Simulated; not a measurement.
# Ag2Zn4Au2, PBE: a self-consistent calculation at fixed positions

Program: an electronic-structure code (development build), plane waves with its own PAW datasets. The cell is disordered. It was generated, and needn't be a real material.

## Input

Lengths are in Å, energies in eV and positions fractional. Keys for the starting density, mixing and convergence are left out.

```yaml
crystal:
  lattice:
    - [4.872371, -0.288855, -0.088179]
    - [-0.393661, 5.865702, 0.029823]
    - [-0.861303, 0.211071, 4.206301]
  atoms:
    - { symbol: Ag, position: [0.046802, 0.238788, 0.93322] }
    - { symbol: Ag, position: [0.628507, 0.48219, 0.641269] }
    - { symbol: Zn, position: [0.862486, 0.839805, 0.345679] }
    - { symbol: Zn, position: [0.664547, 0.192418, 0.252761] }
    - { symbol: Zn, position: [0.361184, 0.818992, 0.203136] }
    - { symbol: Zn, position: [0.259176, 0.114587, 0.497142] }
    - { symbol: Au, position: [0.0876, 0.489587, 0.42069] }
    - { symbol: Au, position: [0.643035, 0.905797, 0.785856] }
kpoints:
  mp_grid: { grid: [4, 3, 4], shift: [0.5, 0.5, 0.0] }
magnetization:
  spin_polarized: false
scf:
  occupations: { method: fermi_dirac }
  lower_state_search: "off"
hamiltonian:
  pseudopotentials: { kind: paw }
  xc: pbe
basis:
  ecutwfc: 420
```

## Result

- Free energy: -54752.7237 eV per cell, -6844.0905 eV per atom (its zero depends on the PAW datasets)
- Energy extrapolated to zero smearing: -54752.6862 eV per cell
- Valence electrons: 124
- k-points at the start of the run: 24
- Spin: not polarised

Electrons near each atom are the smooth valence density's integral over a sphere (radii in Å: Ag 1.40, Zn 1.40, Au 1.40). The spheres may overlap, only waves up to 11 Å⁻¹ are summed, and the values aren't ionic charges.

| Atom | Electrons |
|---|---|
| Ag 1 | 18.48 |
| Ag 2 | 18.39 |
| Zn 3 | 12.00 |
| Zn 4 | 11.72 |
| Zn 5 | 11.72 |
| Zn 6 | 11.95 |
| Au 7 | 18.28 |
| Au 8 | 18.28 |

Long-wave Fourier components of the smooth valence density, as its integral over the cell times exp(-iG·r), in electrons:

| h k l | d, Å | Re | Im |
|---|---|---|---|
| 0 1 0 | 5.827 | 3.72 | -8.82 |
| 1 0 0 | 4.730 | 2.07 | 9.40 |
| 0 0 1 | 4.189 | -18.0 | -2.18 |
| 1 -1 0 | 3.897 | -1.74 | 16.2 |
| 1 0 -1 | 3.535 | 15.0 | 11.4 |
| 1 1 0 | 3.483 | -16.1 | -11.2 |
| 0 1 1 | 3.470 | 19.9 | -9.46 |
| 0 1 -1 | 3.337 | 9.70 | -0.51 |
| 1 -1 -1 | 3.197 | 1.31 | 1.30 |
| 0 2 0 | 2.914 | 1.42 | 13.1 |
| 1 1 -1 | 2.873 | -9.79 | -4.79 |
| 1 0 1 | 2.848 | -8.60 | -7.17 |
| 1 -2 0 | 2.618 | 4.88 | 8.45 |
| 1 -1 1 | 2.601 | -9.44 | 38.1 |

This state isn't known to be the ground state.
